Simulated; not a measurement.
# LaS, r2SCAN: a self-consistent calculation at fixed positions

Program: an electronic-structure code (development build), plane waves with its own PAW datasets. The cell is a known structure type with other elements put in, at an estimated volume, with no exact symmetry. It was generated, and needn't be a real material.

## Input

Lengths are in Å, energies in eV and positions fractional. Keys for the starting density, mixing and convergence are left out.

```yaml
crystal:
  lattice:
    - [3.79281642, 0.08280631, -0.04100766]
    - [0.08280631, 3.78154539, -0.06468042]
    - [-0.04221008, -0.06657619, 3.9228726]
  atoms:
    - { symbol: La, position: [0.4772, 0.53648, 0.462754] }
    - { symbol: S, position: [0.980318, 0.958296, 0.044405] }
kpoints:
  mp_grid: { grid: [5, 5, 5], shift: [0.0, 0.5, 0.5] }
magnetization:
  spin_polarized: false
scf:
  occupations: { method: fermi_dirac }
  lower_state_search: "off"
hamiltonian:
  pseudopotentials: { kind: paw }
  xc: r2scan
basis:
  ecutwfc: 500
```

## Result

- Free energy: -7174.2739 eV per cell, -3587.1370 eV per atom (its zero depends on the PAW datasets)
- Energy extrapolated to zero smearing: -7174.2388 eV per cell
- Valence electrons: 17
- k-points at the start of the run: 63
- Spin: not polarised

Electrons near each atom are the smooth valence density's integral over a sphere (radii in Å: La 1.40, S 1.32). The spheres may overlap, only waves up to 11 Å⁻¹ are summed, and the values aren't ionic charges.

| Atom | Electrons |
|---|---|
| La 1 | 8.17 |
| S 2 | 5.29 |

Long-wave Fourier components of the smooth valence density, as its integral over the cell times exp(-iG·r), in electrons:

| h k l | d, Å | Re | Im |
|---|---|---|---|
| 0 0 1 | 3.921 | -1.94 | -2.46 |
| 1 0 0 | 3.789 | -1.81 | -0.33 |
| 0 1 0 | 3.777 | -1.77 | 2.26 |
| 0 1 -1 | 2.767 | 4.98 | -0.34 |
| 1 0 -1 | 2.753 | 5.48 | 0.58 |
| 1 1 0 | 2.735 | 5.35 | 0.55 |
| 1 0 1 | 2.697 | 5.16 | 0.86 |
| 0 1 1 | 2.676 | 5.29 | -0.02 |
| 1 -1 0 | 2.619 | 4.77 | 0.81 |
| 1 1 -1 | 2.285 | -1.06 | 1.44 |
| 1 1 1 | 2.203 | -0.81 | -0.17 |
| 1 -1 1 | 2.187 | -0.61 | -1.48 |
| 1 -1 -1 | 2.169 | -0.80 | -0.11 |
| 0 0 2 | 1.960 | 1.77 | 0.25 |

This state isn't known to be the ground state.
